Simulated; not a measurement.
# O4BrGdBi2, PBE: a self-consistent calculation at fixed positions

Program: an electronic-structure code (development build), plane waves with its own PAW datasets. The cell is strained, with displaced atoms. It was generated, and needn't be a real material.

## Input

Lengths are in Å, energies in eV and positions fractional. Keys for the starting density, mixing and convergence are left out.

```yaml
crystal:
  lattice:
    - [3.988769, -0.119681, -0.150804]
    - [-0.119681, 3.861139, -0.061703]
    - [-0.355042, -0.14527, 9.415877]
  atoms:
    - { symbol: O, position: [0.483978, 0.001365, 0.842939] }
    - { symbol: O, position: [0.967609, 0.496932, 0.849588] }
    - { symbol: O, position: [0.502232, 0.993882, 0.148257] }
    - { symbol: O, position: [0.017084, 0.540716, 0.138617] }
    - { symbol: Br, position: [0.998795, 0.024625, 0.492104] }
    - { symbol: Gd, position: [0.977541, 0.011985, 0.003577] }
    - { symbol: Bi, position: [0.456108, 0.471845, 0.725084] }
    - { symbol: Bi, position: [0.487456, 0.524702, 0.262888] }
kpoints:
  mp_grid: { grid: [5, 5, 2], shift: [0.0, 0.0, 0.5] }
magnetization:
  spin_polarized: false
scf:
  occupations: { method: fermi_dirac }
  lower_state_search: "off"
hamiltonian:
  pseudopotentials: { kind: paw }
  xc: pbe
basis:
  ecutwfc: 420
```

## Result

- Free energy: -39175.7325 eV per cell, -4896.9666 eV per atom (its zero depends on the PAW datasets)
- Energy extrapolated to zero smearing: -39175.3776 eV per cell
- Valence electrons: 79
- k-points at the start of the run: 25
- Spin: not polarised

Electrons near each atom are the smooth valence density's integral over a sphere (radii in Å: O 0.95, Br 1.40, Gd 1.40, Bi 1.40). The spheres may overlap, only waves up to 11 Å⁻¹ are summed, and the values aren't ionic charges.

| Atom | Electrons |
|---|---|
| O 1 | 5.66 |
| O 2 | 5.63 |
| O 3 | 5.69 |
| O 4 | 5.69 |
| Br 5 | 6.07 |
| Gd 6 | 15.87 |
| Bi 7 | 12.70 |
| Bi 8 | 12.75 |

Long-wave Fourier components of the smooth valence density, as its integral over the cell times exp(-iG·r), in electrons:

| h k l | d, Å | Re | Im |
|---|---|---|---|
| 0 0 1 | 9.392 | 21.0 | -0.33 |
| 0 0 2 | 4.696 | -8.82 | -2.11 |
| 1 0 0 | 3.974 | -2.53 | -1.59 |
| 0 1 0 | 3.854 | -2.31 | -0.45 |
| 1 0 -1 | 3.765 | 9.78 | 2.23 |
| 0 1 -1 | 3.610 | 6.05 | 1.20 |
| 1 0 1 | 3.563 | 11.7 | 2.10 |
| 0 1 1 | 3.523 | 14.2 | 0.13 |
| 1 0 -2 | 3.156 | 32.0 | 3.34 |
| 0 0 3 | 3.131 | -3.87 | -2.24 |
| 0 1 -2 | 3.031 | 26.8 | -2.15 |
| 0 1 2 | 2.929 | 27.5 | -0.52 |
| 1 0 2 | 2.925 | 26.9 | 4.76 |
| 1 -1 0 | 2.858 | 9.62 | 3.34 |

This state isn't known to be the ground state.
